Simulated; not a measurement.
# I2, r2SCAN: a self-consistent calculation at fixed positions

Program: an electronic-structure code (development build), plane waves with its own PAW datasets. The cell is a crystal's, with a point defect. It was generated, and needn't be a real material.

## Input

Lengths are in Å, energies in eV and positions fractional. Keys for the starting density, mixing and convergence are left out.

```yaml
crystal:
  lattice:
    - [4.042963, 0.023716, -0.010418]
    - [-2.000942, 3.55323, 0.036343]
    - [-0.017313, 0.059744, 6.71375]
  atoms:
    - { symbol: I, position: [0.421374, 0.61472, 0.24208] }
    - { symbol: I, position: [0.627076, 0.284004, 0.780717] }
kpoints:
  mp_grid: { grid: [5, 5, 3], shift: [0.0, 0.5, 0.0] }
magnetization:
  spin_polarized: false
scf:
  occupations: { method: fermi_dirac, width: 0.0224 }
  lower_state_search: "off"
hamiltonian:
  pseudopotentials: { kind: paw }
  xc: r2scan
basis:
  ecutwfc: 500
```

## Result

- Free energy: -15054.6341 eV per cell, -7527.3171 eV per atom (its zero depends on the PAW datasets)
- Energy extrapolated to zero smearing: -15054.6271 eV per cell
- Valence electrons: 34
- k-points at the start of the run: 38
- Spin: not polarised

Electrons near each atom are the smooth valence density's integral over a sphere (radii in Å: I 1.40). The spheres may overlap, only waves up to 11 Å⁻¹ are summed, and the values aren't ionic charges.

| Atom | Electrons |
|---|---|
| I 1 | 14.85 |
| I 2 | 14.85 |

Long-wave Fourier components of the smooth valence density, as its integral over the cell times exp(-iG·r), in electrons:

| h k l | d, Å | Re | Im |
|---|---|---|---|
| 0 0 1 | 6.713 | 3.63 | -0.26 |
| 0 1 0 | 3.564 | -11.0 | -3.62 |
| 1 0 0 | 3.534 | -17.9 | 2.75 |
| 1 -1 0 | 3.499 | -2.29 | 1.16 |
| 0 0 2 | 3.357 | -21.1 | 3.05 |
| 0 1 1 | 3.171 | 16.2 | 4.07 |
| 1 0 1 | 3.133 | -14.0 | 3.20 |
| 0 1 -1 | 3.125 | -17.6 | -7.23 |
| 1 0 -1 | 3.122 | 10.3 | -0.83 |
| 1 -1 -1 | 3.120 | -19.2 | 8.07 |
| 1 -1 1 | 3.086 | 17.1 | -10.3 |
| 0 1 2 | 2.466 | 11.5 | 2.02 |
| 1 0 2 | 2.439 | 9.85 | -3.00 |
| 1 -1 -2 | 2.438 | -1.98 | 0.67 |

This state isn't known to be the ground state.
